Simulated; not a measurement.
# Pt2Cu2As2Se4, PBE: a self-consistent calculation at fixed positions

Program: an electronic-structure code (development build), plane waves with its own PAW datasets. The cell is a known structure type with other elements put in, then strained and with its atoms displaced. It was generated, and needn't be a real material.

## Input

Lengths are in Å, energies in eV and positions fractional. Keys for the starting density, mixing and convergence are left out.

```yaml
crystal:
  lattice:
    - [3.840763, -0.008557, -0.026713]
    - [1.938465, -8.236535, 0.053169]
    - [0.041619, 0.049043, -5.945333]
  atoms:
    - { symbol: Pt, position: [0.223869, 0.636277, 0.731389] }
    - { symbol: Pt, position: [0.876788, 0.35064, 0.262528] }
    - { symbol: Cu, position: [0.514953, 0.100421, 0.758253] }
    - { symbol: Cu, position: [0.592643, 0.923523, 0.258373] }
    - { symbol: As, position: [0.281555, 0.521604, 0.133277] }
    - { symbol: As, position: [0.807638, 0.470702, 0.661737] }
    - { symbol: Se, position: [0.471179, 0.165231, 0.363878] }
    - { symbol: Se, position: [0.603225, 0.856848, 0.85092] }
    - { symbol: Se, position: [0.164248, 0.767362, 0.341877] }
    - { symbol: Se, position: [0.914034, 0.237804, 0.857341] }
kpoints:
  mp_grid: { grid: [5, 3, 3], shift: [0.5, 0.5, 0.5] }
magnetization:
  spin_polarized: false
scf:
  occupations: { method: fermi_dirac, width: 0.0353 }
  lower_state_search: "off"
hamiltonian:
  pseudopotentials: { kind: paw }
  xc: pbe
basis:
  ecutwfc: 420
```

## Result

- Free energy: -69886.7409 eV per cell, -6988.6741 eV per atom (its zero depends on the PAW datasets)
- Energy extrapolated to zero smearing: -69886.7354 eV per cell
- Valence electrons: 168
- k-points at the start of the run: 23
- Spin: not polarised

Electrons near each atom are the smooth valence density's integral over a sphere (radii in Å: Pt 1.40, Cu 1.40, As 1.40, Se 1.40). The spheres may overlap, only waves up to 11 Å⁻¹ are summed, and the values aren't ionic charges.

| Atom | Electrons |
|---|---|
| Pt 1 | 17.14 |
| Pt 2 | 17.13 |
| Cu 3 | 19.17 |
| Cu 4 | 19.03 |
| As 5 | 14.17 |
| As 6 | 14.46 |
| Se 7 | 15.43 |
| Se 8 | 15.26 |
| Se 9 | 15.21 |
| Se 10 | 15.37 |

Long-wave Fourier components of the smooth valence density, as its integral over the cell times exp(-iG·r), in electrons:

| h k l | d, Å | Re | Im |
|---|---|---|---|
| 0 1 0 | 8.231 | 2.18 | -5.06 |
| 0 0 1 | 5.944 | -0.97 | 1.28 |
| 0 1 -1 | 4.857 | -2.51 | 1.56 |
| 0 1 1 | 4.782 | 3.04 | -3.02 |
| 0 2 0 | 4.116 | -3.42 | 0.53 |
| 1 1 0 | 3.744 | -17.7 | 10.2 |
| 1 0 0 | 3.736 | -21.1 | 7.03 |
| 0 2 -1 | 3.410 | -28.5 | 4.71 |
| 0 2 1 | 3.358 | 34.3 | 7.31 |
| 1 0 1 | 3.188 | -8.90 | 2.46 |
| 1 1 1 | 3.182 | 6.66 | -4.78 |
| 1 1 -1 | 3.154 | -7.97 | -1.81 |
| 1 2 0 | 3.153 | -56.1 | 19.1 |
| 1 -1 0 | 3.140 | -63.4 | 18.5 |

This state isn't known to be the ground state.
